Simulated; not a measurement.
# Cd2Rh4O8, PBEsol: a self-consistent calculation at fixed positions

Program: an electronic-structure code (development build), plane waves with its own PAW datasets. The cell is strained, with displaced atoms. It was generated, and needn't be a real material.

## Input

Lengths are in Å, energies in eV and positions fractional. Keys for the starting density, mixing and convergence are left out.

```yaml
crystal:
  lattice:
    - [-0.153999, 4.273511, 4.522562]
    - [4.197847, 0.149341, 4.219222]
    - [4.470994, 4.243319, -0.123807]
  atoms:
    - { symbol: Cd, position: [0.986068, 0.012705, 0.009572] }
    - { symbol: Cd, position: [0.241797, 0.255491, 0.256008] }
    - { symbol: Rh, position: [0.61889, 0.634229, 0.65311] }
    - { symbol: Rh, position: [0.12091, 0.631479, 0.628174] }
    - { symbol: Rh, position: [0.621832, 0.601435, 0.136864] }
    - { symbol: Rh, position: [0.618181, 0.13074, 0.620545] }
    - { symbol: O, position: [0.407702, 0.365972, 0.377484] }
    - { symbol: O, position: [0.413205, 0.862609, 0.873658] }
    - { symbol: O, position: [0.402676, 0.372421, 0.815969] }
    - { symbol: O, position: [0.870541, 0.447287, 0.839463] }
    - { symbol: O, position: [0.856842, 0.391952, 0.3648] }
    - { symbol: O, position: [0.870414, 0.841709, 0.848751] }
    - { symbol: O, position: [0.41298, 0.812844, 0.391916] }
    - { symbol: O, position: [0.829849, 0.834013, 0.45553] }
kpoints:
  mp_grid: { grid: [4, 4, 4], shift: [0.0, 0.5, 0.5] }
magnetization:
  spin_polarized: false
scf:
  occupations: { method: fermi_dirac, width: 0.0239 }
  lower_state_search: "off"
hamiltonian:
  pseudopotentials: { kind: paw }
  xc: pbesol
basis:
  ecutwfc: 420
```

## Result

- Free energy: -46198.3283 eV per cell, -3299.8806 eV per atom (its zero depends on the PAW datasets)
- Energy extrapolated to zero smearing: -46198.3281 eV per cell
- Valence electrons: 156
- k-points at the start of the run: 32
- Spin: not polarised

Electrons near each atom are the smooth valence density's integral over a sphere (radii in Å: Cd 1.40, Rh 1.40, O 0.95). The spheres may overlap, only waves up to 11 Å⁻¹ are summed, and the values aren't ionic charges.

| Atom | Electrons |
|---|---|
| Cd 1 | 18.80 |
| Cd 2 | 19.13 |
| Rh 3 | 17.18 |
| Rh 4 | 16.83 |
| Rh 5 | 16.79 |
| Rh 6 | 16.96 |
| O 7 | 5.76 |
| O 8 | 5.68 |
| O 9 | 5.70 |
| O 10 | 5.80 |
| O 11 | 5.66 |
| O 12 | 5.68 |
| O 13 | 5.67 |
| O 14 | 5.78 |

Long-wave Fourier components of the smooth valence density, as its integral over the cell times exp(-iG·r), in electrons:

| h k l | d, Å | Re | Im |
|---|---|---|---|
| 1 0 0 | 5.183 | -7.79 | 8.93 |
| 0 0 1 | 5.135 | -7.51 | 7.81 |
| 1 1 1 | 4.965 | -4.33 | -11.6 |
| 0 1 0 | 4.734 | -9.50 | 5.68 |
| 1 1 0 | 4.414 | -2.41 | -0.37 |
| 0 1 1 | 4.394 | -6.31 | -0.23 |
| 1 0 1 | 4.180 | -0.04 | 0.10 |
| 1 0 -1 | 3.278 | 29.8 | 1.35 |
| 2 1 1 | 3.103 | 28.2 | 5.42 |
| 1 1 2 | 3.076 | 29.7 | -0.78 |
| 1 -1 0 | 2.983 | 27.8 | -0.18 |
| 1 2 1 | 2.973 | 28.3 | 2.46 |
| 0 1 -1 | 2.971 | 29.7 | -1.65 |
| 2 1 0 | 2.747 | 20.9 | 23.9 |

This state isn't known to be the ground state.
